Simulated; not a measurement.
# Zr, a composed functional: a self-consistent calculation at fixed positions

Program: an electronic-structure code (development build), plane waves with its own PAW datasets. The system is an isolated atom, molecule or cluster in a periodic box.

## Input

Lengths are in Å, energies in eV and positions fractional. Keys for the starting density, mixing and convergence are left out.

```yaml
crystal:
  lattice:
    - [11.771366, 0.0, 0.0]
    - [0.0, 9.568202, 0.0]
    - [0.0, 0.0, 9.328189]
  atoms:
    - { symbol: Zr, position: [0.452715, 0.996849, 0.743852] }
kpoints:
  mp_grid: { grid: [1, 1, 1], shift: [0.0, 0.0, 0.0] }
magnetization:
  spin_polarized: false
scf:
  occupations: { method: fermi_dirac }
  lower_state_search: "off"
hamiltonian:
  pseudopotentials: { kind: paw }
  xc: { exchange: b88, correlation: vwn5 }
basis:
  ecutwfc: 420
```

## Result

- Free energy: -4237.9161 eV per cell, -4237.9161 eV per atom (its zero depends on the PAW datasets)
- Energy extrapolated to zero smearing: -4237.6665 eV per cell
- Valence electrons: 12
- k-points at the start of the run: 1
- Spin: not polarised

Electrons near each atom are the smooth valence density's integral over a sphere (radii in Å: Zr 1.40). The spheres may overlap, only waves up to 11 Å⁻¹ are summed, and the values aren't ionic charges.

| Atom | Electrons |
|---|---|
| Zr 1 | 9.68 |

Long-wave Fourier components of the smooth valence density, as its integral over the cell times exp(-iG·r), in electrons:

| h k l | d, Å | Re | Im |
|---|---|---|---|
| 1 0 0 | 11.771 | -10.8 | -3.29 |
| 0 1 0 | 9.568 | 10.9 | 0.22 |
| 0 0 1 | 9.328 | -0.42 | 10.8 |
| 1 1 0 | 7.425 | -9.76 | -3.20 |
| 1 -1 0 | 7.425 | -9.88 | -2.81 |
| 1 0 1 | 7.311 | 3.37 | -9.65 |
| 1 0 -1 | 7.311 | -2.61 | 9.88 |
| 0 1 1 | 6.679 | -0.58 | 9.91 |
| 0 1 -1 | 6.679 | -0.19 | -9.93 |
| 2 0 0 | 5.886 | 7.85 | 5.30 |
| 1 1 1 | 5.809 | 3.28 | -8.82 |
| 1 1 -1 | 5.809 | -2.59 | 9.05 |
| 1 -1 1 | 5.809 | 2.92 | -8.95 |
| 1 -1 -1 | 5.809 | -2.23 | 9.15 |

This state isn't known to be the ground state.
